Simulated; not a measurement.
# Pb2Ag4, a composed functional: a self-consistent calculation at fixed positions

Program: an electronic-structure code (development build), plane waves with its own PAW datasets. The cell is a known structure type with other elements put in, then strained and with its atoms displaced. It was generated, and needn't be a real material.

## Input

Lengths are in Å, energies in eV and positions fractional. Keys for the starting density, mixing and convergence are left out.

```yaml
crystal:
  lattice:
    - [-0.058296, 4.144373, 4.026749]
    - [4.062068, -0.011891, 3.980344]
    - [3.984159, 4.020058, 0.066019]
  atoms:
    - { symbol: Pb, position: [0.998857, 0.007272, 0.00361] }
    - { symbol: Pb, position: [0.287764, 0.274425, 0.195612] }
    - { symbol: Ag, position: [0.632832, 0.644635, 0.596879] }
    - { symbol: Ag, position: [0.15336, 0.676266, 0.583648] }
    - { symbol: Ag, position: [0.644514, 0.622419, 0.139509] }
    - { symbol: Ag, position: [0.606535, 0.117874, 0.627741] }
kpoints:
  mp_grid: { grid: [2, 2, 2], shift: [0, 0, 0] }
magnetization:
  spin_polarized: false
scf:
  occupations: { method: cold, width: 0.0452 }
hamiltonian:
  pseudopotentials: { kind: paw }
  xc:
    exchange: pbe
    correlation: pbe
    exx: { coeff: 0.369, omega: 0.222 }
basis:
  ecutwfc: 420
```

## Result

The hybrid ran on the mesh above. Its free energy and density were then corrected to a 4×4×4 mesh, by adding the change that a PBE run showed between the two meshes.

- Free energy: -54204.8166 eV per cell, -9034.1361 eV per atom (its zero depends on the PAW datasets)
- Valence electrons: 104
- k-points at the start of the run: 8
- Spin: not polarised

Electrons near each atom are the smooth valence density's integral over a sphere (radii in Å: Pb 1.40, Ag 1.40). The spheres may overlap, only waves up to 11 Å⁻¹ are summed, and the values aren't ionic charges.

| Atom | Electrons |
|---|---|
| Pb 1 | 11.92 |
| Pb 2 | 11.92 |
| Ag 3 | 18.13 |
| Ag 4 | 18.08 |
| Ag 5 | 18.13 |
| Ag 6 | 18.09 |

Long-wave Fourier components of the smooth valence density, as its integral over the cell times exp(-iG·r), in electrons:

| h k l | d, Å | Re | Im |
|---|---|---|---|
| 1 0 0 | 4.747 | -15.9 | 11.1 |
| 0 1 0 | 4.675 | -7.70 | 16.3 |
| 1 1 1 | 4.659 | -14.2 | -8.69 |
| 0 0 1 | 4.558 | -13.7 | 6.19 |
| 1 0 1 | 4.085 | 5.44 | -1.35 |
| 0 1 1 | 4.051 | 0.73 | -2.44 |
| 1 1 0 | 3.969 | 1.33 | 1.50 |
| 1 -1 0 | 2.926 | 14.5 | -3.66 |
| 2 1 1 | 2.888 | 14.1 | 2.44 |
| 1 2 1 | 2.843 | 12.2 | -11.7 |
| 1 1 2 | 2.829 | 14.4 | 4.47 |
| 1 0 -1 | 2.827 | 13.6 | 0.80 |
| 0 1 -1 | 2.808 | 10.6 | -15.7 |
| 2 0 1 | 2.496 | 18.3 | 25.5 |

This state isn't known to be the ground state.
